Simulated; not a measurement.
# Cr2Se2Br2, a composed functional: a self-consistent calculation at fixed positions

Program: an electronic-structure code (development build), plane waves with its own PAW datasets. The cell is a known structure type with other elements put in, then strained and with its atoms displaced. It was generated, and needn't be a real material.

## Input

Lengths are in Å, energies in eV and positions fractional. Keys for the starting density, mixing and convergence are left out.

```yaml
crystal:
  lattice:
    - [4.155672, 0.049885, 0.01633]
    - [0.041736, 3.441658, 0.030974]
    - [0.03534, 0.080119, 9.001596]
  atoms:
    - { symbol: Cr, position: [0.240504, 0.243864, 0.10724], spin: 3.0 }
    - { symbol: Cr, position: [0.748787, 0.758462, 0.896111], spin: 3.0 }
    - { symbol: Se, position: [0.243803, 0.741806, 0.957877] }
    - { symbol: Se, position: [0.761409, 0.249454, 0.031358] }
    - { symbol: Br, position: [0.246773, 0.758322, 0.327097] }
    - { symbol: Br, position: [0.754596, 0.245675, 0.678522] }
kpoints:
  mp_grid: { grid: [4, 5, 2], shift: [0, 0, 0] }
magnetization:
  spin_polarized: true
scf:
  occupations: { method: fermi_dirac }
hamiltonian:
  pseudopotentials: { kind: paw }
  xc:
    exchange: pbe
    correlation: pbe
    exx: { coeff: 0.474, omega: 0.249 }
basis:
  ecutwfc: 420
```

## Result

- Free energy: -23269.1833 eV per cell, -3878.1972 eV per atom (its zero depends on the PAW datasets)
- Energy extrapolated to zero smearing: -23269.1832 eV per cell
- Valence electrons: 74
- k-points at the start of the run: 22
- Spin: collinear
- Total spin moment of the cell: about 6.0 μB

Electrons near each atom are the smooth valence density's integral over a sphere (radii in Å: Cr 1.40, Se 1.40, Br 1.40). The spheres may overlap, only waves up to 11 Å⁻¹ are summed, and the values aren't ionic charges. The spin moments are the program's own, from other spheres that don't overlap.

| Atom | Electrons | Spin moment, μB |
|---|---|---|
| Cr 1 | 14.32 | 2.63 |
| Cr 2 | 14.64 | 2.56 |
| Se 3 | 16.18 | -0.07 |
| Se 4 | 16.30 | -0.06 |
| Br 5 | 6.12 | -0.02 |
| Br 6 | 6.13 | -0.02 |

Long-wave Fourier components of the smooth valence density, as its integral over the cell times exp(-iG·r), in electrons:

| h k l | d, Å | Re | Im |
|---|---|---|---|
| 0 0 1 | 9.000 | 44.6 | 0.88 |
| 0 0 2 | 4.500 | 23.6 | 1.70 |
| 1 0 0 | 4.155 | 2.21 | 0.02 |
| 1 0 1 | 3.783 | -12.8 | 0.01 |
| 1 0 -1 | 3.761 | 16.1 | 0.92 |
| 0 1 0 | 3.441 | 0.67 | -0.01 |
| 0 1 1 | 3.233 | -11.3 | -0.32 |
| 0 1 -1 | 3.195 | 11.5 | -0.01 |
| 1 0 2 | 3.064 | -2.83 | 0.15 |
| 1 0 -2 | 3.041 | 5.10 | 1.59 |
| 0 0 3 | 3.000 | 15.1 | 1.64 |
| 0 1 2 | 2.757 | -30.6 | -0.25 |
| 0 1 -2 | 2.710 | 29.4 | -0.03 |
| 1 1 0 | 2.682 | 7.40 | -0.31 |

This state isn't known to be the ground state.
